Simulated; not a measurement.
# CdMnO3, PBE0: a self-consistent calculation at fixed positions

Program: an electronic-structure code (development build), plane waves with its own PAW datasets. The cell is a known structure type with other elements put in, at an estimated volume. It was generated, and needn't be a real material.

## Input

Lengths are in Å, energies in eV and positions fractional. Keys for the starting density, mixing and convergence are left out.

```yaml
crystal:
  lattice:
    - [3.72099851, 0.0, 0.0]
    - [0.0, 3.72099851, 0.0]
    - [0.0, 0.0, 3.72099851]
  atoms:
    - { symbol: Cd, position: [0.0, 0.0, 0.0] }
    - { symbol: Mn, position: [0.5, 0.5, 0.5], spin: 4.5 }
    - { symbol: O, position: [0.0, 0.0, 0.5] }
    - { symbol: O, position: [0.5, 0.0, 0.0] }
    - { symbol: O, position: [0.0, 0.5, 0.0] }
kpoints:
  mp_grid: { grid: [3, 3, 3], shift: [0, 0, 0] }
magnetization:
  spin_polarized: true
scf:
  occupations: { method: fermi_dirac }
hamiltonian:
  pseudopotentials: { kind: paw }
  xc: pbe0
basis:
  ecutwfc: 420
```

## Result

The hybrid ran on the mesh above. Its free energy and density were then corrected to a 5×5×5 mesh, by adding the change that a PBE run showed between the two meshes.

- Free energy: -13848.5289 eV per cell, -2769.7058 eV per atom (its zero depends on the PAW datasets)
- Valence electrons: 53
- k-points at the start of the run: 4
- Spin: collinear
- Total spin moment of the cell: about 5.0 μB

Electrons near each atom are the smooth valence density's integral over a sphere (radii in Å: Cd 1.40, Mn 1.40, O 0.95). The spheres may overlap, only waves up to 11 Å⁻¹ are summed, and the values aren't ionic charges. The spin moments are the program's own, from other spheres that don't overlap.

| Atom | Electrons | Spin moment, μB |
|---|---|---|
| Cd 1 | 20.94 | 0.02 |
| Mn 2 | 13.46 | 4.64 |
| O 3 | 5.84 | 0.06 |
| O 4 | 5.84 | 0.06 |
| O 5 | 5.84 | 0.06 |

Long-wave Fourier components of the smooth valence density, as its integral over the cell times exp(-iG·r), in electrons:

| h k l | d, Å | Re | Im |
|---|---|---|---|
| 0 0 1 | 3.721 | 8.66 | 0.00 |
| 0 1 0 | 3.721 | 8.66 | 0.00 |
| 1 0 0 | 3.721 | 8.66 | 0.00 |
| 0 1 1 | 2.631 | 17.4 | 0.00 |
| 0 1 -1 | 2.631 | 17.4 | 0.00 |
| 1 0 1 | 2.631 | 17.4 | 0.00 |
| 1 0 -1 | 2.631 | 17.4 | 0.00 |
| 1 1 0 | 2.631 | 17.4 | 0.00 |
| 1 -1 0 | 2.631 | 17.4 | 0.00 |
| 1 1 1 | 2.148 | -8.12 | 0.00 |
| 1 1 -1 | 2.148 | -8.12 | 0.00 |
| 1 -1 1 | 2.148 | -8.12 | 0.00 |
| 1 -1 -1 | 2.148 | -8.12 | 0.00 |
| 0 0 2 | 1.861 | 23.7 | 0.00 |

This state isn't known to be the ground state.
